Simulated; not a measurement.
# HfRu2Ge2, r2SCAN: a self-consistent calculation at fixed positions

Program: an electronic-structure code (development build), plane waves with its own PAW datasets. The cell is a known structure type with other elements put in, then strained and with its atoms displaced. It was generated, and needn't be a real material.

## Input

Lengths are in Å, energies in eV and positions fractional. Keys for the starting density, mixing and convergence are left out.

```yaml
crystal:
  lattice:
    - [0.004388, 4.178572, -0.005558]
    - [4.00989, 0.004388, 0.018544]
    - [1.985327, 2.098018, -4.939553]
  atoms:
    - { symbol: Hf, position: [0.022089, 0.966502, 0.952283] }
    - { symbol: Ru, position: [0.73345, 0.180496, 0.497951] }
    - { symbol: Ru, position: [0.281345, 0.758559, 0.48978] }
    - { symbol: Ge, position: [0.370279, 0.363525, 0.261451] }
    - { symbol: Ge, position: [0.610541, 0.625951, 0.759829] }
kpoints:
  mp_grid: { grid: [5, 5, 4], shift: [0.5, 0.0, 0.0] }
magnetization:
  spin_polarized: false
scf:
  occupations: { method: fermi_dirac }
  lower_state_search: "off"
hamiltonian:
  pseudopotentials: { kind: paw }
  xc: r2scan
basis:
  ecutwfc: 500
```

## Result

- Free energy: -36120.8805 eV per cell, -7224.1761 eV per atom (its zero depends on the PAW datasets)
- Energy extrapolated to zero smearing: -36120.8420 eV per cell
- Valence electrons: 86
- k-points at the start of the run: 51
- Spin: not polarised

Electrons near each atom are the smooth valence density's integral over a sphere (radii in Å: Hf 1.40, Ru 1.40, Ge 1.40). The spheres may overlap, only waves up to 11 Å⁻¹ are summed, and the values aren't ionic charges.

| Atom | Electrons |
|---|---|
| Hf 1 | 23.68 |
| Ru 2 | 15.67 |
| Ru 3 | 15.59 |
| Ge 4 | 13.76 |
| Ge 5 | 13.80 |

Long-wave Fourier components of the smooth valence density, as its integral over the cell times exp(-iG·r), in electrons:

| h k l | d, Å | Re | Im |
|---|---|---|---|
| 0 0 1 | 4.946 | -5.62 | 5.47 |
| 1 0 1 | 3.853 | 7.60 | 3.26 |
| 1 0 0 | 3.845 | 0.20 | -3.54 |
| 0 1 0 | 3.728 | 9.98 | 4.69 |
| 0 1 1 | 3.704 | -3.63 | 8.94 |
| 1 1 1 | 2.896 | 17.5 | 3.44 |
| 1 -1 0 | 2.890 | 16.6 | -0.85 |
| 1 0 2 | 2.592 | 25.3 | 5.95 |
| 1 0 -1 | 2.585 | 29.0 | -5.32 |
| 0 1 -1 | 2.558 | 23.8 | -0.79 |
| 0 1 2 | 2.536 | 25.4 | 10.7 |
| 1 1 0 | 2.504 | 29.5 | 3.24 |
| 1 -1 1 | 2.504 | 29.3 | -3.88 |
| 1 1 2 | 2.494 | 26.3 | 12.7 |

This state isn't known to be the ground state.
